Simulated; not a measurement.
# Li2Cd4, HSE06: a self-consistent calculation at fixed positions

Program: an electronic-structure code (development build), plane waves with its own PAW datasets. The cell is a known structure type with other elements put in, at an estimated volume. It was generated, and needn't be a real material.

## Input

Lengths are in Å, energies in eV and positions fractional. Keys for the starting density, mixing and convergence are left out.

```yaml
crystal:
  lattice:
    - [-2.297638, 3.684196, 3.831079]
    - [4.595276, 0.0, 0.0]
    - [2.297638, 3.684196, -3.831079]
  atoms:
    - { symbol: Li, position: [0.782, 0.532, 0.718] }
    - { symbol: Li, position: [0.218, 0.468, 0.282] }
    - { symbol: Cd, position: [0.22, 0.166, 0.888] }
    - { symbol: Cd, position: [0.612, 0.166, 0.28] }
    - { symbol: Cd, position: [0.78, 0.834, 0.112] }
    - { symbol: Cd, position: [0.388, 0.834, 0.72] }
kpoints:
  mp_grid: { grid: [2, 3, 2], shift: [0, 0, 0] }
magnetization:
  spin_polarized: false
scf:
  occupations: { method: methfessel_paxton, width: 0.2881 }
hamiltonian:
  pseudopotentials: { kind: paw }
  xc: hse06
basis:
  ecutwfc: 420
```

## Result

The hybrid ran on the mesh above. Its free energy and density were then corrected to a 4×5×4 mesh, by adding the change that a PBE run showed between the two meshes.

- Free energy: -33441.8246 eV per cell, -5573.6374 eV per atom (its zero depends on the PAW datasets)
- Valence electrons: 86
- k-points at the start of the run: 6
- Spin: not polarised

Electrons near each atom are the smooth valence density's integral over a sphere (radii in Å: Li 1.40, Cd 1.40). The spheres may overlap, only waves up to 11 Å⁻¹ are summed, and the values aren't ionic charges.

| Atom | Electrons |
|---|---|
| Li 1 | 2.47 |
| Li 2 | 2.47 |
| Cd 3 | 18.88 |
| Cd 4 | 18.88 |
| Cd 5 | 18.88 |
| Cd 6 | 18.88 |

Long-wave Fourier components of the smooth valence density, as its integral over the cell times exp(-iG·r), in electrons:

| h k l | d, Å | Re | Im |
|---|---|---|---|
| 0 0 1 | 5.311 | 19.0 | 0.00 |
| 1 0 0 | 5.311 | -19.0 | 0.00 |
| 0 1 0 | 3.941 | 27.4 | 0.00 |
| 1 -1 -1 | 3.941 | 27.4 | 0.00 |
| 1 0 -1 | 3.831 | -26.6 | 0.00 |
| 1 0 1 | 3.684 | 43.2 | 0.00 |
| 0 1 -1 | 2.733 | 15.8 | 0.00 |
| 1 1 0 | 2.733 | -15.8 | 0.00 |
| 1 -1 -2 | 2.733 | 15.8 | 0.00 |
| 2 -1 -1 | 2.733 | -15.8 | 0.00 |
| 0 1 2 | 2.691 | 22.8 | 0.00 |
| 1 1 1 | 2.691 | 22.8 | 0.00 |
| 1 -1 1 | 2.691 | 22.8 | 0.00 |
| 2 -1 0 | 2.691 | 22.8 | 0.00 |

This state isn't known to be the ground state.
